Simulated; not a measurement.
# CF4Ba2Zn2S2O2, a composed functional: a self-consistent calculation at fixed positions

Program: an electronic-structure code (development build), plane waves with its own PAW datasets. The cell is a stack of two films. It was generated, and needn't be a real material.

## Input

Lengths are in Å, energies in eV and positions fractional. Keys for the starting density, mixing and convergence are left out.

```yaml
crystal:
  lattice:
    - [6.31017, -0.195941, -0.089196]
    - [-0.123148, 4.294674, 0.174603]
    - [-0.116403, 0.362555, 8.857142]
  atoms:
    - { symbol: C, position: [0.295483, 0.275283, 0.185239] }
    - { symbol: F, position: [0.791272, 0.718722, 0.098015] }
    - { symbol: F, position: [0.469289, 0.375646, 0.088122] }
    - { symbol: F, position: [0.294878, 0.924712, 0.184916] }
    - { symbol: F, position: [0.126143, 0.383369, 0.090444] }
    - { symbol: Ba, position: [0.111404, 0.724212, 0.381817] }
    - { symbol: Ba, position: [0.615622, 0.223573, 0.745086] }
    - { symbol: Zn, position: [0.112386, 0.722909, 0.756578] }
    - { symbol: Zn, position: [0.614993, 0.227364, 0.371316] }
    - { symbol: S, position: [0.116936, 0.226285, 0.636605] }
    - { symbol: S, position: [0.608857, 0.720827, 0.492201] }
    - { symbol: O, position: [0.365941, 0.720389, 0.880205] }
    - { symbol: O, position: [0.864035, 0.724457, 0.882829] }
kpoints:
  mp_grid: { grid: [3, 4, 2], shift: [0.5, 0.0, 0.0] }
magnetization:
  spin_polarized: false
scf:
  occupations: { method: methfessel_paxton, width: 0.0693 }
  lower_state_search: "off"
hamiltonian:
  pseudopotentials: { kind: paw }
  xc: { exchange: r2scan, correlation: pbesol }
basis:
  ecutwfc: 500
```

## Result

- Free energy: -25062.6418 eV per cell, -1927.8955 eV per atom (its zero depends on the PAW datasets)
- Energy extrapolated to zero smearing: -25062.6434 eV per cell
- Valence electrons: 100
- k-points at the start of the run: 14
- Spin: not polarised

Electrons near each atom are the smooth valence density's integral over a sphere (radii in Å: C 1.06, F 0.96, Ba 1.40, Zn 1.40, S 1.32, O 0.95). The spheres may overlap, only waves up to 11 Å⁻¹ are summed, and the values aren't ionic charges.

| Atom | Electrons |
|---|---|
| C 1 | 4.44 |
| F 2 | 6.55 |
| F 3 | 6.79 |
| F 4 | 6.84 |
| F 5 | 6.80 |
| Ba 6 | 7.45 |
| Ba 7 | 7.34 |
| Zn 8 | 11.65 |
| Zn 9 | 10.93 |
| S 10 | 5.40 |
| S 11 | 5.37 |
| O 12 | 5.50 |
| O 13 | 5.42 |

Long-wave Fourier components of the smooth valence density, as its integral over the cell times exp(-iG·r), in electrons:

| h k l | d, Å | Re | Im |
|---|---|---|---|
| 0 0 1 | 8.833 | 7.18 | -2.91 |
| 1 0 0 | 6.301 | -2.93 | -9.11 |
| 1 0 -1 | 5.188 | 3.10 | -16.3 |
| 1 0 1 | 5.073 | 1.22 | 4.12 |
| 0 0 2 | 4.417 | -9.64 | -0.90 |
| 0 1 0 | 4.278 | -7.41 | 8.27 |
| 0 1 1 | 3.978 | -20.0 | 6.56 |
| 0 1 -1 | 3.735 | 4.72 | 8.70 |
| 1 0 -2 | 3.658 | 5.44 | 14.3 |
| 1 -1 0 | 3.639 | -7.02 | -17.5 |
| 1 0 2 | 3.577 | -14.2 | 6.28 |
| 1 -1 -1 | 3.466 | 13.7 | 6.13 |
| 1 1 0 | 3.448 | 1.20 | 17.7 |
| 1 -1 1 | 3.272 | 6.57 | -4.34 |

This state isn't known to be the ground state.
